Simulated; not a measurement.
# O, PBE: a self-consistent calculation at fixed positions

Program: an electronic-structure code (development build), plane waves with its own PAW datasets. The system is an isolated atom, molecule or cluster in a periodic box.

## Input

Lengths are in Å, energies in eV and positions fractional. Keys for the starting density, mixing and convergence are left out.

```yaml
crystal:
  lattice:
    - [6.623232, 0.0, 0.0]
    - [0.0, 6.768937, 0.0]
    - [0.0, 0.0, 7.970209]
  atoms:
    - { symbol: O, position: [0.334088, 0.126236, 0.47049] }
kpoints:
  mp_grid: { grid: [1, 1, 1], shift: [0.0, 0.0, 0.0] }
magnetization:
  spin_polarized: false
scf:
  occupations: { method: fermi_dirac }
  lower_state_search: "off"
hamiltonian:
  pseudopotentials: { kind: paw }
  xc: pbe
basis:
  ecutwfc: 420
```

## Result

- Free energy: -560.3365 eV per cell, -560.3365 eV per atom (its zero depends on the PAW datasets)
- Energy extrapolated to zero smearing: -560.1456 eV per cell
- Valence electrons: 6
- k-points at the start of the run: 1
- Spin: not polarised

Electrons near each atom are the smooth valence density's integral over a sphere (radii in Å: O 0.95). The spheres may overlap, only waves up to 11 Å⁻¹ are summed, and the values aren't ionic charges.

| Atom | Electrons |
|---|---|
| O 1 | 5.00 |

Long-wave Fourier components of the smooth valence density, as its integral over the cell times exp(-iG·r), in electrons:

| h k l | d, Å | Re | Im |
|---|---|---|---|
| 0 0 1 | 7.970 | -5.58 | -1.05 |
| 0 1 0 | 6.769 | 3.90 | -3.96 |
| 1 0 0 | 6.623 | -2.79 | -4.78 |
| 0 1 1 | 5.159 | -4.32 | 3.01 |
| 0 1 -1 | 5.159 | -2.94 | 4.37 |
| 1 0 1 | 5.094 | 1.76 | 4.94 |
| 1 0 -1 | 5.094 | 3.44 | 3.97 |
| 1 1 0 | 4.734 | -4.99 | -1.27 |
| 1 -1 0 | 4.734 | 1.35 | -4.97 |
| 1 1 1 | 4.070 | 4.43 | 2.06 |
| 1 1 -1 | 4.070 | 4.87 | 0.31 |
| 1 -1 1 | 4.070 | -2.13 | 4.40 |
| 1 -1 -1 | 4.070 | -0.39 | 4.87 |
| 0 0 2 | 3.985 | 4.52 | 1.76 |

This state isn't known to be the ground state.
